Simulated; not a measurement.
# H8N4Li4, a composed functional: a self-consistent calculation at fixed positions

Program: an electronic-structure code (development build), plane waves with its own PAW datasets. The cell matches entry 1535838 of the Crystallography Open Database, at 0.988 times its volume per atom.

## Input

Lengths are in Å, energies in eV and positions fractional. Keys for the starting density, mixing and convergence are left out.

```yaml
crystal:
  lattice:
    - [-2.50803206, 2.50803206, 5.11863601]
    - [2.50803206, -2.50803206, 5.11863601]
    - [2.50803206, 2.50803206, -5.11863601]
  atoms:
    - { symbol: H, position: [0.482, 0.509, 0.751] }
    - { symbol: H, position: [0.491, 0.242, 0.973] }
    - { symbol: H, position: [0.758, 0.731, 0.249] }
    - { symbol: H, position: [0.269, 0.518, 0.027] }
    - { symbol: "N", position: [0.36, 0.3432, 0.4736] }
    - { symbol: "N", position: [0.6568, 0.1304, 0.0168] }
    - { symbol: "N", position: [0.8696, 0.8864, 0.5264] }
    - { symbol: "N", position: [0.1136, 0.64, 0.9832] }
    - { symbol: Li, position: [0.0, 0.0, 0.0] }
    - { symbol: Li, position: [0.75, 0.25, 0.5] }
    - { symbol: Li, position: [0.5042, 0.0042, 0.5] }
    - { symbol: Li, position: [0.9958, 0.4958, 0.5] }
    - { symbol: H, position: [0.299, 0.421, 0.348] }
    - { symbol: H, position: [0.579, 0.927, 0.878] }
    - { symbol: H, position: [0.073, 0.951, 0.652] }
    - { symbol: H, position: [0.049, 0.701, 0.122] }
kpoints:
  mp_grid: { grid: [4, 4, 5], shift: [0.5, 0.5, 0.0] }
magnetization:
  spin_polarized: false
scf:
  occupations: { method: gaussian, width: 0.0643 }
  lower_state_search: "off"
hamiltonian:
  pseudopotentials: { kind: paw }
  xc: { exchange: r2scan, correlation: pbe }
basis:
  ecutwfc: 500
```

## Result

- Free energy: -2497.2043 eV per cell, -156.0753 eV per atom (its zero depends on the PAW datasets)
- Energy extrapolated to zero smearing: -2497.2043 eV per cell
- Valence electrons: 40
- k-points at the start of the run: 40
- Spin: not polarised

Electrons near each atom are the smooth valence density's integral over a sphere (radii in Å: H 0.66, N 1.02, Li 1.40). The spheres may overlap, only waves up to 11 Å⁻¹ are summed, and the values aren't ionic charges.

| Atom | Electrons |
|---|---|
| H 1 | 1.02 |
| H 2 | 1.02 |
| H 3 | 1.02 |
| H 4 | 1.02 |
| N 5 | 5.37 |
| N 6 | 5.37 |
| N 7 | 5.37 |
| N 8 | 5.37 |
| Li 9 | 3.44 |
| Li 10 | 2.99 |
| Li 11 | 3.21 |
| Li 12 | 3.21 |
| H 13 | 1.03 |
| H 14 | 1.03 |
| H 15 | 1.03 |
| H 16 | 1.03 |

Long-wave Fourier components of the smooth valence density, as its integral over the cell times exp(-iG·r), in electrons:

| h k l | d, Å | Re | Im |
|---|---|---|---|
| 1 1 -1 | 5.119 | 5.30 | 0.00 |
| 0 1 0 | 4.504 | 2.47 | -2.09 |
| 0 1 -1 | 4.504 | 2.47 | 2.09 |
| 1 0 0 | 4.504 | 2.47 | 2.09 |
| 1 0 -1 | 4.504 | 2.47 | -2.09 |
| 0 0 1 | 3.547 | -2.83 | 0.00 |
| 1 -1 0 | 3.547 | -2.83 | 0.00 |
| 0 2 -1 | 2.915 | -0.03 | -16.0 |
| 1 1 0 | 2.915 | -0.03 | 16.0 |
| 1 1 -2 | 2.915 | -0.03 | 16.0 |
| 2 0 -1 | 2.915 | -0.03 | -16.0 |
| 1 2 -2 | 2.821 | 1.42 | -0.81 |
| 1 2 -1 | 2.821 | 1.42 | 0.81 |
| 2 1 -2 | 2.821 | 1.42 | 0.81 |

This state isn't known to be the ground state.
